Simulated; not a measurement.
# O2FH, PBE0: a self-consistent calculation at fixed positions

Program: an electronic-structure code (development build), plane waves with its own PAW datasets. The system is an isolated atom, molecule or cluster in a periodic box.

## Input

Lengths are in Å, energies in eV and positions fractional. Keys for the starting density, mixing and convergence are left out.

```yaml
crystal:
  lattice:
    - [10.606608, 0.0, 0.0]
    - [0.0, 9.662352, 0.0]
    - [0.0, 0.0, 10.115242]
  atoms:
    - { symbol: O, position: [0.442136432, 0.555278374, 0.461655416] }
    - { symbol: O, position: [0.510372612, 0.444721626, 0.424810104] }
    - { symbol: F, position: [0.405130176, 0.52444209, 0.575189896] }
    - { symbol: H, position: [0.594869824, 0.478052561, 0.43508449] }
kpoints:
  mp_grid: { grid: [1, 1, 1], shift: [0, 0, 0] }
magnetization:
  spin_polarized: false
scf:
  occupations: { method: fixed }
hamiltonian:
  pseudopotentials: { kind: paw }
  xc: pbe0
basis:
  ecutwfc: 420
```

## Result

- Free energy: -1950.6398 eV per cell, -487.6600 eV per atom (its zero depends on the PAW datasets)
- Valence electrons: 20
- k-points at the start of the run: 1
- Spin: not polarised

Electrons near each atom are the smooth valence density's integral over a sphere (radii in Å: O 0.95, F 0.96, H 0.66). The spheres may overlap, only waves up to 11 Å⁻¹ are summed, and the values aren't ionic charges.

| Atom | Electrons |
|---|---|
| O 1 | 6.25 |
| O 2 | 6.03 |
| F 3 | 7.05 |
| H 4 | 1.09 |

Long-wave Fourier components of the smooth valence density, as its integral over the cell times exp(-iG·r), in electrons:

| h k l | d, Å | Re | Im |
|---|---|---|---|
| 1 0 0 | 10.607 | -17.8 | -5.17 |
| 0 0 1 | 10.115 | -17.7 | -1.29 |
| 0 1 0 | 9.662 | -18.5 | 0.87 |
| 1 0 1 | 7.320 | 17.3 | 6.25 |
| 1 0 -1 | 7.320 | 14.2 | 3.00 |
| 1 1 0 | 7.143 | 17.8 | 4.32 |
| 1 -1 0 | 7.143 | 15.0 | 5.43 |
| 0 1 1 | 6.987 | 15.5 | 0.10 |
| 0 1 -1 | 6.987 | 17.3 | -1.92 |
| 1 1 1 | 5.835 | -16.5 | -5.06 |
| 1 1 -1 | 5.835 | -15.2 | -2.40 |
| 1 -1 1 | 5.835 | -15.6 | -6.35 |
| 1 -1 -1 | 5.835 | -10.9 | -3.62 |
| 2 0 0 | 5.303 | 12.1 | 8.18 |

This state isn't known to be the ground state.
